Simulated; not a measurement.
# Cu2O10Sb2, a composed functional: a self-consistent calculation at fixed positions

Program: an electronic-structure code (development build), plane waves with its own PAW datasets. The cell is a known structure type with other elements put in, at an estimated volume. It was generated, and needn't be a real material.

## Input

Lengths are in Å, energies in eV and positions fractional. Keys for the starting density, mixing and convergence are left out.

```yaml
crystal:
  lattice:
    - [6.58771122, 0.0, 0.0]
    - [0.0, 6.58771122, 0.0]
    - [0.0, 0.0, 4.24685409]
  atoms:
    - { symbol: Cu, position: [0.25, 0.25, 0.7815] }
    - { symbol: Cu, position: [0.75, 0.75, 0.2185] }
    - { symbol: O, position: [0.25, 0.25, 0.2046] }
    - { symbol: O, position: [0.75, 0.75, 0.7954] }
    - { symbol: Sb, position: [0.25, 0.75, 0.5] }
    - { symbol: Sb, position: [0.75, 0.25, 0.5] }
    - { symbol: O, position: [0.75, 0.4443, 0.2876] }
    - { symbol: O, position: [0.0557, 0.75, 0.2876] }
    - { symbol: O, position: [0.75, 0.0557, 0.2876] }
    - { symbol: O, position: [0.4443, 0.75, 0.2876] }
    - { symbol: O, position: [0.25, 0.5557, 0.7124] }
    - { symbol: O, position: [0.5557, 0.25, 0.7124] }
    - { symbol: O, position: [0.25, 0.9443, 0.7124] }
    - { symbol: O, position: [0.9443, 0.25, 0.7124] }
kpoints:
  mp_grid: { grid: [3, 3, 4], shift: [0.0, 0.0, 0.0] }
magnetization:
  spin_polarized: false
scf:
  occupations: { method: fermi_dirac }
  lower_state_search: "off"
hamiltonian:
  pseudopotentials: { kind: paw }
  xc:
    exchange: { pbe: { weight: 1.0, kappa: 0.975, mu: 0.2168 } }
    correlation: pbesol
basis:
  ecutwfc: 420
```

## Result

- Free energy: -31896.9956 eV per cell, -2278.3568 eV per atom (its zero depends on the PAW datasets)
- Energy extrapolated to zero smearing: -31896.7076 eV per cell
- Valence electrons: 128
- k-points at the start of the run: 9
- Spin: not polarised

Electrons near each atom are the smooth valence density's integral over a sphere (radii in Å: Cu 1.40, O 0.95, Sb 1.40). The spheres may overlap, only waves up to 11 Å⁻¹ are summed, and the values aren't ionic charges.

| Atom | Electrons |
|---|---|
| Cu 1 | 18.87 |
| Cu 2 | 18.87 |
| O 3 | 5.35 |
| O 4 | 5.35 |
| Sb 5 | 18.23 |
| Sb 6 | 18.23 |
| O 7 | 6.01 |
| O 8 | 6.01 |
| O 9 | 6.01 |
| O 10 | 6.01 |
| O 11 | 6.01 |
| O 12 | 6.01 |
| O 13 | 6.01 |
| O 14 | 6.01 |

Long-wave Fourier components of the smooth valence density, as its integral over the cell times exp(-iG·r), in electrons:

| h k l | d, Å | Re | Im |
|---|---|---|---|
| 1 1 0 | 4.658 | -6.00 | 0.00 |
| 1 -1 0 | 4.658 | 6.00 | 0.00 |
| 0 0 1 | 4.247 | -22.2 | 0.00 |
| 0 1 1 | 3.569 | 33.4 | 0.00 |
| 0 1 -1 | 3.569 | -33.4 | 0.00 |
| 1 0 1 | 3.569 | 33.4 | 0.00 |
| 1 0 -1 | 3.569 | -33.4 | 0.00 |
| 0 2 0 | 3.294 | -61.7 | 0.00 |
| 2 0 0 | 3.294 | -61.7 | 0.00 |
| 1 1 1 | 3.138 | -29.3 | 0.00 |
| 1 1 -1 | 3.138 | -29.3 | 0.00 |
| 1 -1 1 | 3.138 | 29.3 | 0.00 |
| 1 -1 -1 | 3.138 | 29.3 | 0.00 |
| 0 2 1 | 2.603 | 8.98 | 0.00 |

This state isn't known to be the ground state.
